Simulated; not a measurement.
# CaTiO3, r2SCAN0: a self-consistent calculation at fixed positions

Program: an electronic-structure code (development build), plane waves with its own PAW datasets. The cell is strained, with displaced atoms. It was generated, and needn't be a real material.

## Input

Lengths are in Å, energies in eV and positions fractional. Keys for the starting density, mixing and convergence are left out.

```yaml
crystal:
  lattice:
    - [2.601818, 2.656265, -0.034136]
    - [2.57394, -2.628719, -0.070842]
    - [0.074784, -0.025837, -3.665394]
  atoms:
    - { symbol: Ca, position: [0.501658, 0.505206, 0.001523], spin: 0.0 }
    - { symbol: Ti, position: [0.011248, 0.030731, 0.513818], spin: 1.0 }
    - { symbol: O, position: [0.000648, 0.99095, 0.005403], spin: 0.0 }
    - { symbol: O, position: [0.515646, 0.981299, 0.504464], spin: 0.0 }
    - { symbol: O, position: [0.996386, 0.501243, 0.497125], spin: 0.0 }
kpoints:
  mp_grid: { grid: [3, 3, 3], shift: [0, 0, 0] }
magnetization:
  spin_polarized: true
scf:
  occupations: { method: gaussian, width: 0.0316 }
hamiltonian:
  pseudopotentials: { kind: paw }
  xc: r2scan0
basis:
  ecutwfc: 500
```

## Result

The hybrid ran on the mesh above. Its free energy and density were then corrected to a 5×5×5 mesh, by adding the change that an r2SCAN run showed between the two meshes.

- Free energy: -6037.5770 eV per cell, -1207.5154 eV per atom (its zero depends on the PAW datasets)
- Valence electrons: 40
- k-points at the start of the run: 14
- Spin: collinear, with every site's spin moment under 0.01 μB

Electrons near each atom are the smooth valence density's integral over a sphere (radii in Å: Ca 1.40, Ti 1.40, O 0.95). The spheres may overlap, only waves up to 11 Å⁻¹ are summed, and the values aren't ionic charges.

| Atom | Electrons |
|---|---|
| Ca 1 | 8.44 |
| Ti 2 | 13.31 |
| O 3 | 5.93 |
| O 4 | 5.91 |
| O 5 | 5.94 |

Long-wave Fourier components of the smooth valence density, as the integral over the cell of the density times exp(-iG·r), in electrons:

| h k l | d, Å | Re | Im |
|---|---|---|---|
| 1 0 0 | 3.717 | 6.80 | 0.08 |
| 0 1 0 | 3.676 | 6.59 | -0.45 |
| 0 0 1 | 3.663 | -6.73 | 0.54 |
| 0 1 1 | 2.647 | -6.94 | 1.79 |
| 1 -1 0 | 2.642 | 7.24 | 1.44 |
| 1 0 1 | 2.634 | -7.12 | 0.25 |
| 1 1 0 | 2.586 | 6.83 | -1.81 |
| 1 0 -1 | 2.584 | -7.05 | -0.29 |
| 0 1 -1 | 2.546 | -6.87 | 0.46 |
| 1 -1 -1 | 2.158 | 9.08 | -1.67 |
| 1 1 1 | 2.154 | 9.32 | 1.74 |
| 1 -1 1 | 2.128 | 8.75 | -1.12 |
| 1 1 -1 | 2.073 | 8.60 | 1.19 |
| 2 0 0 | 1.858 | 15.7 | -1.12 |

This state isn't known to be the ground state. A hybrid can settle in a wrong state on a partly filled d or f shell, so these values are doubtful.
